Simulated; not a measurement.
# Ca10Si6, PBE: a self-consistent calculation at fixed positions

Program: an electronic-structure code (development build), plane waves with its own PAW datasets. The cell is a slab in vacuum. It was generated, and needn't be a real material.

## Input

Lengths are in Å, energies in eV and positions fractional. Keys for the starting density, mixing and convergence are left out.

```yaml
crystal:
  lattice:
    - [7.699191, 0.0, 0.0]
    - [-0.259485, 7.668777, 0.0]
    - [0.0, 0.0, 22.56442944]
  atoms:
    - { symbol: Ca, position: [0.104995, 0.618718, 0.53066924] }
    - { symbol: Ca, position: [0.630658, 0.769498, 0.52560828] }
    - { symbol: Ca, position: [0.767191, 0.271788, 0.52424199] }
    - { symbol: Ca, position: [0.249197, 0.116667, 0.52555153] }
    - { symbol: Ca, position: [0.780786, 0.61112, 0.38223624] }
    - { symbol: Ca, position: [0.281952, 0.764497, 0.38086026] }
    - { symbol: Ca, position: [0.110761, 0.263663, 0.38003107] }
    - { symbol: Ca, position: [0.608562, 0.133235, 0.37669909] }
    - { symbol: Si, position: [0.343752, 0.851453, 0.620677] }
    - { symbol: Si, position: [0.837931, 0.558925, 0.62330091] }
    - { symbol: Si, position: [0.550374, 0.082492, 0.61803162] }
    - { symbol: Si, position: [0.028912, 0.342228, 0.6224738] }
    - { symbol: Si, position: [0.429894, 0.431832, 0.46000067] }
    - { symbol: Si, position: [0.93469, 0.952163, 0.45079169] }
    - { symbol: Ca, position: [0.437859, 0.43562, 0.62134353] }
    - { symbol: Ca, position: [0.93952, 0.952827, 0.61601541] }
kpoints:
  mp_grid: { grid: [3, 3, 1], shift: [0.5, 0.0, 0.0] }
magnetization:
  spin_polarized: false
scf:
  occupations: { method: gaussian, width: 0.1065 }
  lower_state_search: "off"
hamiltonian:
  pseudopotentials: { kind: paw }
  xc: pbe
efield:
  axis: 3
  dipole_correction: true
  amplitude: -0.242
basis:
  ecutwfc: 420
```

## Result

- Free energy: -21983.1942 eV per cell, -1373.9496 eV per atom (its zero depends on the PAW datasets)
- Energy extrapolated to zero smearing: -21983.1369 eV per cell
- Valence electrons: 124
- k-points at the start of the run: 5
- Spin: not polarised

Electrons near each atom are the smooth valence density's integral over a sphere (radii in Å: Ca 1.40, Si 1.40). The spheres may overlap, only waves up to 11 Å⁻¹ are summed, and the values aren't ionic charges.

| Atom | Electrons |
|---|---|
| Ca 1 | 8.42 |
| Ca 2 | 8.40 |
| Ca 3 | 8.43 |
| Ca 4 | 8.42 |
| Ca 5 | 8.31 |
| Ca 6 | 8.29 |
| Ca 7 | 8.32 |
| Ca 8 | 8.31 |
| Si 9 | 3.11 |
| Si 10 | 3.22 |
| Si 11 | 3.19 |
| Si 12 | 3.23 |
| Si 13 | 2.98 |
| Si 14 | 3.01 |
| Ca 15 | 8.39 |
| Ca 16 | 8.41 |

Long-wave Fourier components of the smooth valence density, as its integral over the cell times exp(-iG·r), in electrons:

| h k l | d, Å | Re | Im |
|---|---|---|---|
| 0 0 1 | 22.564 | -101 | 1.80 |
| 0 0 2 | 11.282 | 46.7 | -4.49 |
| 1 0 0 | 7.695 | 1.95 | 1.28 |
| 0 1 0 | 7.669 | -0.44 | -2.69 |
| 0 0 3 | 7.521 | 6.35 | 8.61 |
| 1 0 1 | 7.283 | -2.16 | -0.73 |
| 1 0 -1 | 7.283 | -1.90 | -1.66 |
| 0 1 1 | 7.261 | 0.11 | 1.74 |
| 0 1 -1 | 7.261 | 0.25 | 1.96 |
| 1 0 2 | 6.357 | 2.31 | 0.20 |
| 1 0 -2 | 6.357 | 1.83 | 1.82 |
| 0 1 2 | 6.342 | 0.44 | -0.22 |
| 0 1 -2 | 6.342 | 0.23 | 0.21 |
| 0 0 4 | 5.641 | -31.6 | -14.2 |

This state isn't known to be the ground state.
